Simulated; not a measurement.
# Pd6Hf2B8, r2SCAN: a self-consistent calculation at fixed positions

Program: an electronic-structure code (development build), plane waves with its own PAW datasets. The cell is a known structure type with other elements put in, then strained and with its atoms displaced. It was generated, and needn't be a real material.

## Input

Lengths are in Å, energies in eV and positions fractional. Keys for the starting density, mixing and convergence are left out.

```yaml
crystal:
  lattice:
    - [7.99551, -0.144437, 0.034399]
    - [-4.122842, 6.308315, 0.194422]
    - [0.015891, 0.112888, 3.632465]
  atoms:
    - { symbol: Pd, position: [0.073996, 0.329486, 0.254807] }
    - { symbol: Pd, position: [0.745822, 0.070776, 0.749592] }
    - { symbol: Pd, position: [0.6706, 0.745843, 0.249173] }
    - { symbol: Pd, position: [0.923734, 0.66935, 0.743262] }
    - { symbol: Pd, position: [0.252931, 0.925053, 0.236929] }
    - { symbol: Pd, position: [0.326587, 0.249358, 0.74702] }
    - { symbol: Hf, position: [0.333186, 0.667008, 0.742855] }
    - { symbol: Hf, position: [0.670291, 0.338426, 0.253146] }
    - { symbol: B, position: [0.998649, 0.99896, 0.995594] }
    - { symbol: B, position: [0.002339, 0.00037, 0.496334] }
    - { symbol: B, position: [0.39747, 0.440864, 0.245311] }
    - { symbol: B, position: [0.95498, 0.392187, 0.74717] }
    - { symbol: B, position: [0.560939, 0.953437, 0.240542] }
    - { symbol: B, position: [0.606646, 0.563853, 0.747528] }
    - { symbol: B, position: [0.043238, 0.603379, 0.25086] }
    - { symbol: B, position: [0.443011, 0.047596, 0.745255] }
kpoints:
  mp_grid: { grid: [3, 3, 5], shift: [0.0, 0.5, 0.0] }
magnetization:
  spin_polarized: false
scf:
  occupations: { method: cold, width: 0.0524 }
  lower_state_search: "off"
hamiltonian:
  pseudopotentials: { kind: paw }
  xc: r2scan
basis:
  ecutwfc: 500
```

## Result

- Free energy: -74633.2892 eV per cell, -4664.5806 eV per atom (its zero depends on the PAW datasets)
- Energy extrapolated to zero smearing: -74633.2895 eV per cell
- Valence electrons: 184
- k-points at the start of the run: 23
- Spin: not polarised

Electrons near each atom are the smooth valence density's integral over a sphere (radii in Å: Pd 1.40, Hf 1.40, B 1.15). The spheres may overlap, only waves up to 11 Å⁻¹ are summed, and the values aren't ionic charges.

| Atom | Electrons |
|---|---|
| Pd 1 | 17.75 |
| Pd 2 | 17.80 |
| Pd 3 | 17.85 |
| Pd 4 | 17.76 |
| Pd 5 | 17.78 |
| Pd 6 | 17.79 |
| Hf 7 | 24.04 |
| Hf 8 | 24.05 |
| B 9 | 2.86 |
| B 10 | 2.87 |
| B 11 | 2.93 |
| B 12 | 2.99 |
| B 13 | 2.89 |
| B 14 | 2.95 |
| B 15 | 3.00 |
| B 16 | 2.89 |

Long-wave Fourier components of the smooth valence density, as its integral over the cell times exp(-iG·r), in electrons:

| h k l | d, Å | Re | Im |
|---|---|---|---|
| 1 -1 0 | 6.845 | -9.40 | -0.14 |
| 1 0 0 | 6.609 | -8.91 | 0.44 |
| 0 1 0 | 6.223 | -9.72 | 0.73 |
| 2 -1 0 | 3.995 | 4.90 | -0.04 |
| 1 -2 0 | 3.741 | 6.39 | 1.04 |
| 0 0 1 | 3.626 | -1.32 | 0.03 |
| 1 1 0 | 3.625 | 4.52 | -1.73 |
| 2 -2 0 | 3.423 | -35.4 | -0.40 |
| 2 0 0 | 3.305 | -34.6 | 0.13 |
| 1 -1 -1 | 3.241 | 15.9 | -0.92 |
| 1 0 1 | 3.239 | 15.9 | -0.75 |
| 0 1 1 | 3.226 | -13.7 | 1.35 |
| 1 -1 1 | 3.170 | -15.7 | -0.88 |
| 1 0 -1 | 3.123 | -16.1 | -0.09 |

This state isn't known to be the ground state.
